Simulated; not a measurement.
# Au2Zr4S8, a composed functional: a self-consistent calculation at fixed positions

Program: an electronic-structure code (development build), plane waves with its own PAW datasets. The cell is a known structure type with other elements put in, at an estimated volume. It was generated, and needn't be a real material.

## Input

Lengths are in Å, energies in eV and positions fractional. Keys for the starting density, mixing and convergence are left out.

```yaml
crystal:
  lattice:
    - [0.0, 5.177291, 5.177291]
    - [5.177291, 0.0, 5.177291]
    - [5.177291, 5.177291, 0.0]
  atoms:
    - { symbol: Au, position: [0.0, 0.0, 0.0] }
    - { symbol: Au, position: [0.25, 0.25, 0.25] }
    - { symbol: Zr, position: [0.625, 0.625, 0.625] }
    - { symbol: Zr, position: [0.125, 0.625, 0.625] }
    - { symbol: Zr, position: [0.625, 0.625, 0.125] }
    - { symbol: Zr, position: [0.625, 0.125, 0.625] }
    - { symbol: S, position: [0.3841, 0.3841, 0.3841] }
    - { symbol: S, position: [0.4023, 0.8659, 0.8659] }
    - { symbol: S, position: [0.3841, 0.3841, 0.8477] }
    - { symbol: S, position: [0.8659, 0.4023, 0.8659] }
    - { symbol: S, position: [0.8477, 0.3841, 0.3841] }
    - { symbol: S, position: [0.8659, 0.8659, 0.8659] }
    - { symbol: S, position: [0.3841, 0.8477, 0.3841] }
    - { symbol: S, position: [0.8659, 0.8659, 0.4023] }
kpoints:
  mp_grid: { grid: [3, 3, 3], shift: [0.0, 0.0, 0.0] }
magnetization:
  spin_polarized: false
scf:
  occupations: { method: gaussian, width: 0.0165 }
  lower_state_search: "off"
hamiltonian:
  pseudopotentials: { kind: paw }
  xc: { exchange: r2scan, correlation: pbesol }
basis:
  ecutwfc: 500
```

## Result

- Free energy: -50451.1535 eV per cell, -3603.6538 eV per atom (its zero depends on the PAW datasets)
- Energy extrapolated to zero smearing: -50451.1508 eV per cell
- Valence electrons: 134
- k-points at the start of the run: 4
- Spin: not polarised

Electrons near each atom are the smooth valence density's integral over a sphere (radii in Å: Au 1.40, Zr 1.40, S 1.32). The spheres may overlap, only waves up to 11 Å⁻¹ are summed, and the values aren't ionic charges.

| Atom | Electrons |
|---|---|
| Au 1 | 18.00 |
| Au 2 | 18.00 |
| Zr 3 | 10.18 |
| Zr 4 | 10.18 |
| Zr 5 | 10.18 |
| Zr 6 | 10.18 |
| S 7 | 5.69 |
| S 8 | 5.69 |
| S 9 | 5.69 |
| S 10 | 5.69 |
| S 11 | 5.69 |
| S 12 | 5.69 |
| S 13 | 5.69 |
| S 14 | 5.69 |

Long-wave Fourier components of the smooth valence density, as its integral over the cell times exp(-iG·r), in electrons:

| h k l | d, Å | Re | Im |
|---|---|---|---|
| 0 0 1 | 5.978 | 0.61 | -0.61 |
| 0 1 0 | 5.978 | 0.61 | -0.61 |
| 1 0 0 | 5.978 | 0.61 | -0.61 |
| 1 1 1 | 5.978 | 0.61 | 0.61 |
| 1 2 1 | 3.661 | 27.5 | 0.00 |
| 2 1 1 | 3.661 | 27.5 | 0.00 |
| 0 1 -1 | 3.661 | 27.5 | 0.00 |
| 1 0 -1 | 3.661 | 27.5 | 0.00 |
| 1 1 2 | 3.661 | 27.5 | 0.00 |
| 1 -1 0 | 3.661 | 27.5 | 0.00 |
| 0 1 2 | 3.122 | 20.3 | 20.3 |
| 0 2 1 | 3.122 | 20.3 | 20.3 |
| 1 0 2 | 3.122 | 20.3 | 20.3 |
| 1 1 -1 | 3.122 | 20.3 | -20.3 |

This state isn't known to be the ground state.
